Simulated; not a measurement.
# Rb2Nd2Zn2Se6, PBE: a self-consistent calculation at fixed positions

Program: an electronic-structure code (development build), plane waves with its own PAW datasets. The cell is a known structure type with other elements put in, then strained and with its atoms displaced. It was generated, and needn't be a real material.

## Input

Lengths are in Å, energies in eV and positions fractional. Keys for the starting density, mixing and convergence are left out.

```yaml
crystal:
  lattice:
    - [4.236355, -0.027967, -0.015301]
    - [2.171064, -7.989631, -0.00607]
    - [0.040411, 0.002207, -11.191573]
  atoms:
    - { symbol: Rb, position: [0.733887, 0.521909, 0.750549] }
    - { symbol: Rb, position: [0.265521, 0.484952, 0.261372] }
    - { symbol: Nd, position: [0.029793, 0.985687, 0.000366] }
    - { symbol: Nd, position: [0.985302, 0.999152, 0.497139] }
    - { symbol: Zn, position: [0.475656, 0.080086, 0.751757] }
    - { symbol: Zn, position: [0.528617, 0.917793, 0.240974] }
    - { symbol: Se, position: [0.385293, 0.233342, 0.935847] }
    - { symbol: Se, position: [0.627142, 0.757904, 0.435749] }
    - { symbol: Se, position: [0.617393, 0.748557, 0.055728] }
    - { symbol: Se, position: [0.379982, 0.250884, 0.563562] }
    - { symbol: Se, position: [0.054316, 0.898467, 0.768297] }
    - { symbol: Se, position: [0.90199, 0.114639, 0.248328] }
kpoints:
  mp_grid: { grid: [5, 3, 2], shift: [0.5, 0.0, 0.0] }
magnetization:
  spin_polarized: false
scf:
  occupations: { method: fermi_dirac }
  lower_state_search: "off"
hamiltonian:
  pseudopotentials: { kind: paw }
  xc: pbe
basis:
  ecutwfc: 420
```

## Result

- Free energy: -60662.1391 eV per cell, -5055.1783 eV per atom (its zero depends on the PAW datasets)
- Energy extrapolated to zero smearing: -60661.4713 eV per cell
- Valence electrons: 166
- k-points at the start of the run: 16
- Spin: not polarised

Electrons near each atom are the smooth valence density's integral over a sphere (radii in Å: Rb 1.40, Nd 1.40, Zn 1.40, Se 1.40). The spheres may overlap, only waves up to 11 Å⁻¹ are summed, and the values aren't ionic charges.

| Atom | Electrons |
|---|---|
| Rb 1 | 7.44 |
| Rb 2 | 7.44 |
| Nd 3 | 11.55 |
| Nd 4 | 11.47 |
| Zn 5 | 11.32 |
| Zn 6 | 11.22 |
| Se 7 | 15.08 |
| Se 8 | 15.07 |
| Se 9 | 15.09 |
| Se 10 | 15.05 |
| Se 11 | 15.15 |
| Se 12 | 15.08 |

Long-wave Fourier components of the smooth valence density, as its integral over the cell times exp(-iG·r), in electrons:

| h k l | d, Å | Re | Im |
|---|---|---|---|
| 0 0 1 | 11.191 | 2.47 | 0.39 |
| 0 1 0 | 7.975 | 54.1 | 0.68 |
| 0 1 -1 | 6.496 | -9.64 | 1.67 |
| 0 1 1 | 6.493 | 16.2 | 3.43 |
| 0 0 2 | 5.596 | -0.51 | 4.55 |
| 0 1 -2 | 4.582 | -3.09 | 0.02 |
| 0 1 2 | 4.580 | -7.69 | 5.05 |
| 1 1 0 | 4.108 | -12.0 | 2.62 |
| 1 0 0 | 4.081 | -17.5 | 3.11 |
| 0 2 0 | 3.988 | -7.31 | -0.58 |
| 1 1 1 | 3.865 | -12.8 | -4.90 |
| 1 1 -1 | 3.848 | 15.0 | -2.32 |
| 1 0 1 | 3.843 | 16.7 | -1.73 |
| 1 0 -1 | 3.825 | -17.0 | -2.99 |

This state isn't known to be the ground state.
